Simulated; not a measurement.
# NiHf7O16, PBE +U: a self-consistent calculation at fixed positions

Program: an electronic-structure code (development build), plane waves with its own PAW datasets. The cell is a crystal's, with a point defect. It was generated, and needn't be a real material.

## Input

Lengths are in Å, energies in eV and positions fractional. Keys for the starting density, mixing and convergence are left out.

```yaml
crystal:
  lattice:
    - [0.0, 5.04413722, 5.04413722]
    - [5.04413722, 0.0, 5.04413722]
    - [5.04413722, 5.04413722, 0.0]
  atoms:
    - { symbol: Ni, position: [0.0, 0.0, 0.0] }
    - { symbol: Hf, position: [0.0, 0.0, 0.5] }
    - { symbol: Hf, position: [0.0, 0.5, 0.0] }
    - { symbol: Hf, position: [0.0, 0.5, 0.5] }
    - { symbol: Hf, position: [0.5, 0.0, 0.0] }
    - { symbol: Hf, position: [0.5, 0.0, 0.5] }
    - { symbol: Hf, position: [0.5, 0.5, 0.0] }
    - { symbol: Hf, position: [0.5, 0.5, 0.5] }
    - { symbol: O, position: [0.125, 0.125, 0.125] }
    - { symbol: O, position: [0.125, 0.125, 0.625] }
    - { symbol: O, position: [0.125, 0.625, 0.125] }
    - { symbol: O, position: [0.125, 0.625, 0.625] }
    - { symbol: O, position: [0.625, 0.125, 0.125] }
    - { symbol: O, position: [0.625, 0.125, 0.625] }
    - { symbol: O, position: [0.625, 0.625, 0.125] }
    - { symbol: O, position: [0.625, 0.625, 0.625] }
    - { symbol: O, position: [0.375, 0.375, 0.375] }
    - { symbol: O, position: [0.375, 0.375, 0.875] }
    - { symbol: O, position: [0.375, 0.875, 0.375] }
    - { symbol: O, position: [0.375, 0.875, 0.875] }
    - { symbol: O, position: [0.875, 0.375, 0.375] }
    - { symbol: O, position: [0.875, 0.375, 0.875] }
    - { symbol: O, position: [0.875, 0.875, 0.375] }
    - { symbol: O, position: [0.875, 0.875, 0.875] }
kpoints:
  mp_grid: { grid: [3, 3, 3], shift: [0.0, 0.0, 0.0] }
magnetization:
  spin_polarized: true
  initial_magnetization: 2.0
scf:
  occupations: { method: fermi_dirac, width: 0.0853 }
hamiltonian:
  pseudopotentials: { kind: paw }
  xc: pbe
  hubbard:
    projectors: all-electron-ortho-atomic
    sites: [{ species: Ni, l: d, u_eff: 3.34 }]
basis:
  ecutwfc: 420
total_charge: -2
```

## Result

- Free energy: -124966.0491 eV per cell, -5206.9187 eV per atom (its zero depends on the PAW datasets)
- Energy extrapolated to zero smearing: -124966.0491 eV per cell
- Valence electrons: 298
- k-points at the start of the run: 14 (the crystal's symmetry wasn't imposed)
- Spin: collinear

Electrons near each atom are the smooth valence density's integral over a sphere (radii in Å: Ni 1.38, Hf 1.40, O 0.95). The spheres may overlap, only waves up to 11 Å⁻¹ are summed, and the values aren't ionic charges. The spin moments are the program's own, from other spheres that don't overlap.

| Atom | Electrons | Spin moment, μB |
|---|---|---|
| Ni 1 | 17.35 | 1.68 |
| Hf 2 | 24.28 | 0.00 |
| Hf 3 | 24.28 | 0.00 |
| Hf 4 | 24.28 | 0.00 |
| Hf 5 | 24.28 | 0.00 |
| Hf 6 | 24.28 | 0.00 |
| Hf 7 | 24.28 | 0.00 |
| Hf 8 | 24.29 | 0.00 |
| O 9 | 5.81 | 0.04 |
| O 10 | 5.81 | 0.04 |
| O 11 | 5.81 | 0.00 |
| O 12 | 5.86 | 0.00 |
| O 13 | 5.81 | 0.04 |
| O 14 | 5.86 | 0.00 |
| O 15 | 5.86 | 0.00 |
| O 16 | 5.86 | 0.00 |
| O 17 | 5.86 | 0.00 |
| O 18 | 5.86 | 0.00 |
| O 19 | 5.86 | 0.00 |
| O 20 | 5.81 | 0.04 |
| O 21 | 5.86 | 0.00 |
| O 22 | 5.81 | 0.00 |
| O 23 | 5.81 | 0.04 |
| O 24 | 5.81 | 0.04 |

Eigenvalues of the Hubbard occupation matrices (spin up; spin down):

- Ni 1 3d: 0.99 1.00 1.00 1.00 1.00; 0.15 0.15 0.99 1.00 1.00

Long-wave Fourier components of the smooth valence density, as its integral over the cell times exp(-iG·r), in electrons:

| h k l | d, Å | Re | Im |
|---|---|---|---|
| 0 0 1 | 5.824 | -6.24 | 0.00 |
| 0 1 0 | 5.824 | -6.28 | 0.00 |
| 1 0 0 | 5.824 | -6.24 | 0.00 |
| 1 1 1 | 5.824 | -6.24 | 0.00 |
| 0 1 1 | 5.044 | -5.98 | 0.00 |
| 1 0 1 | 5.044 | -5.98 | 0.00 |
| 1 1 0 | 5.044 | -5.98 | 0.00 |
| 0 1 -1 | 3.567 | -4.68 | 0.00 |
| 1 0 -1 | 3.567 | -4.63 | 0.00 |
| 1 1 2 | 3.567 | -4.63 | 0.00 |
| 1 -1 0 | 3.567 | -4.68 | 0.00 |
| 1 2 1 | 3.567 | -4.68 | 0.00 |
| 2 1 1 | 3.567 | -4.63 | 0.00 |
| 0 1 2 | 3.042 | -3.99 | 0.00 |

This state isn't known to be the ground state.
